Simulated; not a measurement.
# ClCPr2, PBE: a self-consistent calculation at fixed positions

Program: an electronic-structure code (development build), plane waves with its own PAW datasets. The cell is a known structure type with other elements put in, then strained and with its atoms displaced. It was generated, and needn't be a real material.

## Input

Lengths are in Å, energies in eV and positions fractional. Keys for the starting density, mixing and convergence are left out.

```yaml
crystal:
  lattice:
    - [1.958818, 3.370238, -0.026584]
    - [-2.003706, 3.396154, -0.017473]
    - [-0.002024, -2.302889, 7.348746]
  atoms:
    - { symbol: Cl, position: [0.985771, 0.003558, 0.991924] }
    - { symbol: C, position: [0.526466, 0.462431, 0.496643] }
    - { symbol: Pr, position: [0.145511, 0.31549, 0.70957] }
    - { symbol: Pr, position: [0.71931, 0.756053, 0.296267] }
kpoints:
  mp_grid: { grid: [5, 5, 3], shift: [0.5, 0.5, 0.5] }
magnetization:
  spin_polarized: false
scf:
  occupations: { method: fermi_dirac }
  lower_state_search: "off"
hamiltonian:
  pseudopotentials: { kind: paw }
  xc: pbe
basis:
  ecutwfc: 420
```

## Result

- Free energy: -15201.8386 eV per cell, -3800.4596 eV per atom (its zero depends on the PAW datasets)
- Energy extrapolated to zero smearing: -15201.3910 eV per cell
- Valence electrons: 37
- k-points at the start of the run: 38
- Spin: not polarised

Electrons near each atom are the smooth valence density's integral over a sphere (radii in Å: Cl 1.28, C 1.06, Pr 1.40). The spheres may overlap, only waves up to 11 Å⁻¹ are summed, and the values aren't ionic charges.

| Atom | Electrons |
|---|---|
| Cl 1 | 6.24 |
| C 2 | 3.50 |
| Pr 3 | 10.44 |
| Pr 4 | 10.40 |

Long-wave Fourier components of the smooth valence density, as its integral over the cell times exp(-iG·r), in electrons:

| h k l | d, Å | Re | Im |
|---|---|---|---|
| 0 0 1 | 7.333 | -3.62 | 0.35 |
| 0 0 2 | 3.667 | -4.85 | 1.03 |
| 0 1 0 | 3.396 | -1.01 | -0.23 |
| 1 0 0 | 3.354 | 4.02 | 2.06 |
| 1 1 -1 | 3.350 | 4.13 | 0.58 |
| 0 1 -1 | 3.285 | -4.52 | 2.63 |
| 1 0 -1 | 3.258 | -4.78 | -5.76 |
| 1 1 0 | 3.222 | -5.62 | -2.03 |
| 0 1 1 | 2.913 | 16.0 | -1.85 |
| 1 1 -2 | 2.898 | 14.8 | 2.12 |
| 1 0 1 | 2.878 | 14.0 | 3.73 |
| 0 1 -2 | 2.713 | 7.25 | -1.98 |
| 1 0 -2 | 2.704 | 3.53 | 1.71 |
| 1 1 1 | 2.665 | 3.68 | 0.72 |

This state isn't known to be the ground state.
